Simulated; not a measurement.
# Ge, PBE: a self-consistent calculation at fixed positions

Program: an electronic-structure code (development build), plane waves with its own PAW datasets. The system is an isolated atom, molecule or cluster in a periodic box.

## Input

Lengths are in Å, energies in eV and positions fractional. Keys for the starting density, mixing and convergence are left out.

```yaml
crystal:
  lattice:
    - [10.44326, 0.0, 0.0]
    - [0.0, 10.111377, 0.0]
    - [0.0, 0.0, 11.061493]
  atoms:
    - { symbol: Ge, position: [0.471305, 0.843936, 0.955313] }
kpoints:
  mp_grid: { grid: [1, 1, 1], shift: [0.0, 0.0, 0.0] }
magnetization:
  spin_polarized: false
scf:
  occupations: { method: fermi_dirac, width: 0.0421 }
  lower_state_search: "off"
hamiltonian:
  pseudopotentials: { kind: paw }
  xc: pbe
basis:
  ecutwfc: 420
```

## Result

- Free energy: -4290.6323 eV per cell, -4290.6323 eV per atom (its zero depends on the PAW datasets)
- Energy extrapolated to zero smearing: -4290.5519 eV per cell
- Valence electrons: 14
- k-points at the start of the run: 1
- Spin: not polarised

Electrons near each atom are the smooth valence density's integral over a sphere (radii in Å: Ge 1.40). The spheres may overlap, only waves up to 11 Å⁻¹ are summed, and the values aren't ionic charges.

| Atom | Electrons |
|---|---|
| Ge 1 | 12.31 |

Long-wave Fourier components of the smooth valence density, as its integral over the cell times exp(-iG·r), in electrons:

| h k l | d, Å | Re | Im |
|---|---|---|---|
| 0 0 1 | 11.062 | 12.9 | 3.73 |
| 1 0 0 | 10.443 | -13.2 | -2.40 |
| 0 1 0 | 10.111 | 7.44 | 11.1 |
| 1 0 1 | 7.594 | -11.6 | -5.75 |
| 1 0 -1 | 7.594 | -12.9 | 1.30 |
| 0 1 1 | 7.463 | 3.92 | 12.3 |
| 0 1 -1 | 7.463 | 9.86 | 8.30 |
| 1 1 0 | 7.264 | -5.12 | -11.8 |
| 1 -1 0 | 7.264 | -8.94 | 9.21 |
| 1 1 1 | 6.072 | -1.60 | -12.3 |
| 1 1 -1 | 6.072 | -7.91 | -9.57 |
| 1 -1 1 | 6.072 | -10.8 | 6.16 |
| 1 -1 -1 | 6.072 | -5.84 | 11.0 |
| 0 0 2 | 5.531 | 10.3 | 6.47 |

This state isn't known to be the ground state.
